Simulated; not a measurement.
# Y6Cd2C6, PBE: a self-consistent calculation at fixed positions

Program: an electronic-structure code (development build), plane waves with its own PAW datasets. The cell is a slab in vacuum. It was generated, and needn't be a real material.

## Input

Lengths are in Å, energies in eV and positions fractional. Keys for the starting density, mixing and convergence are left out.

```yaml
crystal:
  lattice:
    - [3.892712, 0.0, 0.0]
    - [0.035469, -7.232876, 0.0]
    - [0.0, 0.0, 17.973469]
  atoms:
    - { symbol: "Y", position: [0.677962, 0.464765, 0.377395] }
    - { symbol: "Y", position: [0.656215, 0.992811, 0.374888] }
    - { symbol: "Y", position: [0.572058, 0.984921, 0.160947] }
    - { symbol: "Y", position: [0.549107, 0.508358, 0.162762] }
    - { symbol: "Y", position: [0.211817, 0.228558, 0.511251] }
    - { symbol: "Y", position: [0.993501, 0.737779, 0.019374] }
    - { symbol: Cd, position: [0.117002, 0.235165, 0.27354] }
    - { symbol: Cd, position: [0.106213, 0.727268, 0.267269] }
    - { symbol: C, position: [0.509498, 0.487766, 0.033414] }
    - { symbol: C, position: [0.513727, 0.008062, 0.03439] }
    - { symbol: C, position: [0.705749, 0.958769, 0.506717] }
    - { symbol: C, position: [0.720622, 0.474744, 0.506408] }
    - { symbol: C, position: [0.15746, 0.233028, 0.386931] }
    - { symbol: C, position: [0.060458, 0.750145, 0.156957] }
kpoints:
  mp_grid: { grid: [5, 3, 1], shift: [0.0, 0.5, 0.0] }
magnetization:
  spin_polarized: false
scf:
  occupations: { method: cold, width: 0.0157 }
  lower_state_search: "off"
hamiltonian:
  pseudopotentials: { kind: paw }
  xc: pbe
basis:
  ecutwfc: 420
```

## Result

- Free energy: -41091.4960 eV per cell, -2935.1069 eV per atom (its zero depends on the PAW datasets)
- Energy extrapolated to zero smearing: -41091.4952 eV per cell
- Valence electrons: 130
- k-points at the start of the run: 8
- Spin: not polarised

Electrons near each atom are the smooth valence density's integral over a sphere (radii in Å: Y 1.40, Cd 1.40, C 1.06). The spheres may overlap, only waves up to 11 Å⁻¹ are summed, and the values aren't ionic charges.

| Atom | Electrons |
|---|---|
| Y 1 | 8.97 |
| Y 2 | 8.91 |
| Y 3 | 8.95 |
| Y 4 | 8.94 |
| Y 5 | 8.92 |
| Y 6 | 8.79 |
| Cd 7 | 19.03 |
| Cd 8 | 19.07 |
| C 9 | 3.27 |
| C 10 | 3.25 |
| C 11 | 3.21 |
| C 12 | 3.28 |
| C 13 | 3.76 |
| C 14 | 3.70 |

Long-wave Fourier components of the smooth valence density, as its integral over the cell times exp(-iG·r), in electrons:

| h k l | d, Å | Re | Im |
|---|---|---|---|
| 0 0 1 | 17.974 | -10.1 | -80.1 |
| 0 0 2 | 8.987 | -12.1 | 4.32 |
| 0 1 0 | 7.233 | 0.10 | -0.46 |
| 0 1 1 | 6.710 | 0.27 | 25.0 |
| 0 1 -1 | 6.710 | -4.35 | 23.7 |
| 0 0 3 | 5.991 | 4.65 | 10.3 |
| 0 1 2 | 5.635 | 13.2 | -2.67 |
| 0 1 -2 | 5.635 | -10.7 | -3.54 |
| 0 1 3 | 4.614 | -0.72 | 3.97 |
| 0 1 -3 | 4.614 | -1.29 | 5.82 |
| 0 0 4 | 4.493 | 23.8 | -11.9 |
| 1 0 0 | 3.893 | 10.1 | -7.18 |
| 0 1 4 | 3.817 | -3.88 | 1.43 |
| 0 1 -4 | 3.817 | 1.42 | 2.18 |

This state isn't known to be the ground state.
